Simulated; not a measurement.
# SrS, HSE06: a self-consistent calculation at fixed positions

Program: an electronic-structure code (development build), plane waves with its own PAW datasets. The cell is a known structure type with other elements put in, then strained and with its atoms displaced. It was generated, and needn't be a real material.

## Input

Lengths are in Å, energies in eV and positions fractional. Keys for the starting density, mixing and convergence are left out.

```yaml
crystal:
  lattice:
    - [-0.042901, 2.987592, 2.945556]
    - [2.923394, -0.019162, 2.921816]
    - [2.931967, 2.972426, -0.027735]
  atoms:
    - { symbol: Sr, position: [0.960332, 0.9994, 0.986932] }
    - { symbol: S, position: [0.495857, 0.492325, 0.502259] }
kpoints:
  mp_grid: { grid: [3, 3, 3], shift: [0, 0, 0] }
magnetization:
  spin_polarized: false
scf:
  occupations: { method: fermi_dirac, width: 0.0471 }
hamiltonian:
  pseudopotentials: { kind: paw }
  xc: hse06
basis:
  ecutwfc: 420
```

## Result

The hybrid ran on the mesh above. Its free energy and density were then corrected to a 5×5×5 mesh, by adding the change that a PBE run showed between the two meshes.

- Free energy: -4453.8783 eV per cell, -2226.9391 eV per atom (its zero depends on the PAW datasets)
- Valence electrons: 16
- k-points at the start of the run: 14
- Spin: not polarised

Electrons near each atom are the smooth valence density's integral over a sphere (radii in Å: Sr 1.40, S 1.32). The spheres may overlap, only waves up to 11 Å⁻¹ are summed, and the values aren't ionic charges.

| Atom | Electrons |
|---|---|
| Sr 1 | 8.06 |
| S 2 | 5.43 |

Long-wave Fourier components of the smooth valence density, as the integral over the cell of the density times exp(-iG·r), in electrons:

| h k l | d, Å | Re | Im |
|---|---|---|---|
| 1 0 0 | 3.452 | 1.84 | 1.25 |
| 0 0 1 | 3.428 | 1.99 | 0.49 |
| 0 1 0 | 3.414 | 2.01 | -0.14 |
| 1 1 1 | 3.385 | 1.72 | 1.56 |
| 1 0 1 | 2.989 | 7.10 | 1.52 |
| 0 1 1 | 2.949 | 7.19 | 0.48 |
| 1 1 0 | 2.947 | 7.05 | 1.32 |
| 1 -1 0 | 2.111 | 3.52 | 0.61 |
| 1 0 -1 | 2.103 | 3.52 | 0.47 |
| 0 1 -1 | 2.100 | 3.53 | -0.14 |
| 2 1 1 | 2.097 | 3.10 | 1.50 |
| 1 1 2 | 2.087 | 3.26 | 1.07 |
| 1 2 1 | 2.067 | 3.23 | 0.92 |
| 2 0 1 | 1.806 | 1.10 | 0.96 |

This state isn't known to be the ground state.
